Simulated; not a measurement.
# ReAu2Cl6, PBE with spin-orbit coupling: a self-consistent calculation at fixed positions

Program: an electronic-structure code (development build), plane waves with its own PAW datasets. The cell is a known structure type with other elements put in, at an estimated volume. It was generated, and needn't be a real material.

## Input

Lengths are in Å, energies in eV and positions fractional. Keys for the starting density, mixing and convergence are left out.

```yaml
crystal:
  lattice:
    - [6.587093, 0.0, 0.0]
    - [-3.293547, 5.704595, 0.0]
    - [-3.293547, 1.901532, 5.588703]
  atoms:
    - { symbol: Re, position: [0.5, 0.5, 0.5001] }
    - { symbol: Au, position: [0.7657, 0.2343, 0.297] }
    - { symbol: Au, position: [0.2343, 0.7657, 0.703] }
    - { symbol: Cl, position: [0.37217, 0.26833, 0.25641] }
    - { symbol: Cl, position: [0.73167, 0.84743, 0.25641] }
    - { symbol: Cl, position: [0.15257, 0.62783, 0.25641] }
    - { symbol: Cl, position: [0.62783, 0.73167, 0.74359] }
    - { symbol: Cl, position: [0.26833, 0.15257, 0.74359] }
    - { symbol: Cl, position: [0.84743, 0.37217, 0.74359] }
kpoints:
  mp_grid: { grid: [4, 4, 3], shift: [0.5, 0.5, 0.5] }
magnetization:
  noncollinear: true
  spin_orbit: true
scf:
  occupations: { method: fermi_dirac, width: 0.0283 }
hamiltonian:
  pseudopotentials: { kind: paw_fr }
  xc: pbe
total_charge: 1
basis:
  ecutwfc: 420
```

## Result

- Free energy: -43754.3903 eV per cell, -4861.5989 eV per atom (its zero depends on the PAW datasets)
- Energy extrapolated to zero smearing: -43754.3847 eV per cell
- Valence electrons: 94
- k-points at the start of the run: 24
- Spin: spinor wavefunctions, with every site's spin moment under 0.01 μB

Electrons near each atom are the smooth valence density's integral over a sphere (radii in Å: Re 1.40, Au 1.40, Cl 1.28). The spheres may overlap, only waves up to 11 Å⁻¹ are summed, and the values aren't ionic charges.

| Atom | Electrons |
|---|---|
| Re 1 | 13.52 |
| Au 2 | 17.53 |
| Au 3 | 17.53 |
| Cl 4 | 6.17 |
| Cl 5 | 6.17 |
| Cl 6 | 6.17 |
| Cl 7 | 6.17 |
| Cl 8 | 6.17 |
| Cl 9 | 6.17 |

Long-wave Fourier components of the smooth valence density, as its integral over the cell times exp(-iG·r), in electrons:

| h k l | d, Å | Re | Im |
|---|---|---|---|
| 0 0 1 | 5.589 | -23.0 | 0.01 |
| 0 1 0 | 5.401 | -11.5 | 0.00 |
| 1 -1 -1 | 5.401 | -11.5 | -0.01 |
| 1 0 0 | 5.401 | -11.5 | 0.00 |
| 0 1 1 | 4.716 | -13.0 | -0.01 |
| 1 -1 0 | 4.716 | -13.0 | 0.00 |
| 1 0 -1 | 4.716 | -13.0 | 0.01 |
| 0 1 -1 | 3.378 | 28.3 | 0.01 |
| 1 -1 -2 | 3.378 | 28.3 | 0.01 |
| 1 0 1 | 3.378 | 28.3 | -0.01 |
| 1 -2 -1 | 3.293 | 23.8 | 0.01 |
| 1 1 0 | 3.293 | 23.8 | 0.00 |
| 2 -1 -1 | 3.293 | 23.8 | 0.01 |
| 0 1 2 | 2.891 | 4.17 | 0.01 |

A later search on this cell and these settings reached a state 5.7 meV per atom lower, so the state above isn't the ground state.
